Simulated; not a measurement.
# Na2Cd6Ge3, r2SCAN: a self-consistent calculation at fixed positions

Program: an electronic-structure code (development build), plane waves with its own PAW datasets. The cell is disordered. It was generated, and needn't be a real material.

## Input

Lengths are in Å, energies in eV and positions fractional. Keys for the starting density, mixing and convergence are left out.

```yaml
crystal:
  lattice:
    - [7.381231, 1.029473, 0.707616]
    - [-0.301673, 6.50899, -0.301593]
    - [0.066455, -0.617295, 5.814261]
  atoms:
    - { symbol: Na, position: [0.387663, 0.937001, 0.210587] }
    - { symbol: Na, position: [0.945543, 0.140739, 0.29626] }
    - { symbol: Cd, position: [0.169262, 0.996263, 0.764697] }
    - { symbol: Cd, position: [0.774719, 0.907176, 0.868859] }
    - { symbol: Cd, position: [0.149776, 0.427192, 0.641882] }
    - { symbol: Ge, position: [0.41168, 0.354301, 0.062878] }
    - { symbol: Ge, position: [0.07813, 0.708356, 0.06551] }
    - { symbol: Ge, position: [0.786041, 0.454447, 0.875482] }
    - { symbol: Cd, position: [0.817303, 0.620928, 0.408675] }
    - { symbol: Cd, position: [0.572076, 0.194194, 0.603633] }
    - { symbol: Cd, position: [0.473778, 0.65669, 0.720523] }
kpoints:
  mp_grid: { grid: [3, 3, 3], shift: [0.0, 0.5, 0.0] }
magnetization:
  spin_polarized: false
scf:
  occupations: { method: fermi_dirac, width: 0.0171 }
  lower_state_search: "off"
hamiltonian:
  pseudopotentials: { kind: paw }
  xc: r2scan
basis:
  ecutwfc: 500
```

## Result

- Free energy: -65492.5864 eV per cell, -5953.8715 eV per atom (its zero depends on the PAW datasets)
- Energy extrapolated to zero smearing: -65492.5847 eV per cell
- Valence electrons: 180
- k-points at the start of the run: 14
- Spin: not polarised

Electrons near each atom are the smooth valence density's integral over a sphere (radii in Å: Na 1.40, Cd 1.40, Ge 1.40). The spheres may overlap, only waves up to 11 Å⁻¹ are summed, and the values aren't ionic charges.

| Atom | Electrons |
|---|---|
| Na 1 | 8.28 |
| Na 2 | 8.26 |
| Cd 3 | 18.67 |
| Cd 4 | 18.69 |
| Cd 5 | 18.65 |
| Ge 6 | 12.55 |
| Ge 7 | 12.74 |
| Ge 8 | 12.67 |
| Cd 9 | 18.67 |
| Cd 10 | 18.70 |
| Cd 11 | 18.72 |

Long-wave Fourier components of the smooth valence density, as its integral over the cell times exp(-iG·r), in electrons:

| h k l | d, Å | Re | Im |
|---|---|---|---|
| 1 0 0 | 7.416 | 0.28 | 6.12 |
| 0 1 0 | 6.413 | -10.4 | 8.37 |
| 0 0 1 | 5.747 | 1.67 | 46.4 |
| 1 1 0 | 5.118 | -8.21 | 7.57 |
| 1 0 1 | 4.794 | 8.73 | -15.6 |
| 0 1 -1 | 4.670 | 9.48 | 12.4 |
| 1 -1 0 | 4.622 | 8.88 | -16.1 |
| 1 0 -1 | 4.327 | -0.18 | 6.50 |
| 0 1 1 | 3.974 | 11.1 | 12.8 |
| 1 -1 1 | 3.972 | -6.45 | 4.05 |
| 1 1 -1 | 3.932 | 12.7 | 2.37 |
| 1 1 1 | 3.721 | 17.1 | 17.6 |
| 2 0 0 | 3.708 | -5.69 | -1.48 |
| 2 1 0 | 3.363 | -16.4 | -17.8 |

This state isn't known to be the ground state.
